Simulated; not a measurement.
# Tb4As4, r2SCAN: a self-consistent calculation at fixed positions

Program: an electronic-structure code (development build), plane waves with its own PAW datasets. The cell is a slab in vacuum. It was generated, and needn't be a real material.

## Input

Lengths are in Å, energies in eV and positions fractional. Keys for the starting density, mixing and convergence are left out.

```yaml
crystal:
  lattice:
    - [3.924974, 0.0, 0.0]
    - [1.919863, -3.531768, 0.0]
    - [0.0, 0.0, 29.24066092]
  atoms:
    - { symbol: Tb, position: [0.875415, 0.711091, 0.34999046], spin: 6.0 }
    - { symbol: Tb, position: [0.104759, 0.095092, 0.47073226], spin: -6.0 }
    - { symbol: Tb, position: [0.459855, 0.499335, 0.5855526], spin: 6.0 }
    - { symbol: Tb, position: [0.905428, 0.770438, 0.7093089], spin: -6.0 }
    - { symbol: As, position: [0.080421, 0.096614, 0.2906911] }
    - { symbol: As, position: [0.415032, 0.478262, 0.40611508] }
    - { symbol: As, position: [0.864693, 0.716662, 0.52946676] }
    - { symbol: As, position: [0.227681, 0.117218, 0.64839985] }
kpoints:
  mp_grid: { grid: [5, 5, 1], shift: [0.0, 0.0, 0.0] }
magnetization:
  spin_polarized: true
scf:
  occupations: { method: fermi_dirac }
hamiltonian:
  pseudopotentials: { kind: paw }
  xc: r2scan
efield:
  axis: 3
  dipole_correction: true
basis:
  ecutwfc: 500
```

## Result

- Free energy: -59294.2584 eV per cell, -7411.7823 eV per atom (its zero depends on the PAW datasets)
- Energy extrapolated to zero smearing: -59294.1607 eV per cell
- Valence electrons: 136
- k-points at the start of the run: 13
- Spin: collinear
- Total spin moment of the cell: about 0.1 μB

Electrons near each atom are the smooth valence density's integral over a sphere (radii in Å: Tb 1.40, As 1.40). The spheres may overlap, only waves up to 11 Å⁻¹ are summed, and the values aren't ionic charges. The spin moments are the program's own, from other spheres that don't overlap.

| Atom | Electrons | Spin moment, μB |
|---|---|---|
| Tb 1 | 16.84 | 6.11 |
| Tb 2 | 16.70 | -5.95 |
| Tb 3 | 16.78 | 5.93 |
| Tb 4 | 16.63 | -6.06 |
| As 5 | 13.88 | 0.40 |
| As 6 | 14.37 | 0.03 |
| As 7 | 14.45 | 0.00 |
| As 8 | 14.28 | 0.00 |

Long-wave Fourier components of the smooth valence density, as its integral over the cell times exp(-iG·r), in electrons:

| h k l | d, Å | Re | Im |
|---|---|---|---|
| 0 0 1 | 29.241 | -90.3 | 1.17 |
| 0 0 2 | 14.620 | 6.44 | 0.27 |
| 0 0 3 | 9.747 | 29.0 | -1.14 |
| 0 0 4 | 7.310 | -5.65 | -1.94 |
| 0 0 5 | 5.848 | -17.7 | 5.84 |
| 0 0 6 | 4.873 | 6.85 | -4.94 |
| 0 0 7 | 4.177 | 11.2 | -0.84 |
| 0 0 8 | 3.655 | -5.77 | 5.92 |
| 0 1 0 | 3.532 | 0.11 | 13.5 |
| 0 1 1 | 3.506 | -0.05 | -7.68 |
| 0 1 -1 | 3.506 | 12.7 | -6.02 |
| 1 0 0 | 3.448 | 26.1 | -8.54 |
| 0 1 2 | 3.433 | -14.9 | -5.70 |
| 0 1 -2 | 3.433 | -11.5 | -2.66 |

This state isn't known to be the ground state. An open f shell has many self-consistent states, and a run often ends in a higher one.
